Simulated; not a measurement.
# Ce2Au4In2, PBE: a self-consistent calculation at fixed positions

Program: an electronic-structure code (development build), plane waves with its own PAW datasets. The cell is a slab in vacuum. It was generated, and needn't be a real material.

## Input

Lengths are in Å, energies in eV and positions fractional. Keys for the starting density, mixing and convergence are left out.

```yaml
crystal:
  lattice:
    - [4.941906, 0.0, 0.0]
    - [-2.458999, -4.257296, 0.0]
    - [0.0, 0.0, 16.108016]
  atoms:
    - { symbol: Ce, position: [0.729927, 0.284792, 0.210331] }
    - { symbol: Ce, position: [0.339333, 0.584905, 0.456139] }
    - { symbol: Au, position: [0.724814, 0.307963, 0.036579] }
    - { symbol: Au, position: [0.377556, 0.624207, 0.275417] }
    - { symbol: Au, position: [0.053795, 0.952532, 0.151413] }
    - { symbol: Au, position: [0.706947, 0.259572, 0.400593] }
    - { symbol: In, position: [0.376956, 0.620646, 0.095799] }
    - { symbol: In, position: [0.023086, 0.928138, 0.332146] }
kpoints:
  mp_grid: { grid: [4, 4, 1], shift: [0.5, 0.0, 0.0] }
magnetization:
  spin_polarized: false
scf:
  occupations: { method: fermi_dirac, width: 0.0749 }
  lower_state_search: "off"
hamiltonian:
  pseudopotentials: { kind: paw }
  xc: pbe
basis:
  ecutwfc: 420
```

## Result

- Free energy: -76946.2342 eV per cell, -9618.2793 eV per atom (its zero depends on the PAW datasets)
- Energy extrapolated to zero smearing: -76946.0555 eV per cell
- Valence electrons: 126
- k-points at the start of the run: 8
- Spin: not polarised

Electrons near each atom are the smooth valence density's integral over a sphere (radii in Å: Ce 1.40, Au 1.40, In 1.40). The spheres may overlap, only waves up to 11 Å⁻¹ are summed, and the values aren't ionic charges.

| Atom | Electrons |
|---|---|
| Ce 1 | 9.45 |
| Ce 2 | 9.35 |
| Au 3 | 17.76 |
| Au 4 | 17.97 |
| Au 5 | 17.89 |
| Au 6 | 17.92 |
| In 7 | 11.43 |
| In 8 | 11.50 |

Long-wave Fourier components of the smooth valence density, as its integral over the cell times exp(-iG·r), in electrons:

| h k l | d, Å | Re | Im |
|---|---|---|---|
| 0 0 1 | 16.108 | 6.92 | -81.4 |
| 0 0 2 | 8.054 | -3.23 | -2.44 |
| 0 0 3 | 5.369 | 5.84 | -26.4 |
| 1 0 0 | 4.279 | -4.91 | 6.77 |
| 1 -1 0 | 4.269 | -12.8 | 2.59 |
| 0 1 0 | 4.257 | -8.39 | -6.50 |
| 1 0 1 | 4.136 | 1.37 | 3.35 |
| 1 0 -1 | 4.136 | 6.04 | 4.40 |
| 1 -1 1 | 4.127 | 3.66 | -6.96 |
| 1 -1 -1 | 4.127 | -2.92 | -7.67 |
| 0 1 1 | 4.116 | 4.54 | -2.05 |
| 0 1 -1 | 4.116 | -2.82 | -2.41 |
| 0 0 4 | 4.027 | -7.22 | -4.97 |
| 1 0 2 | 3.779 | -13.6 | 9.84 |

This state isn't known to be the ground state.
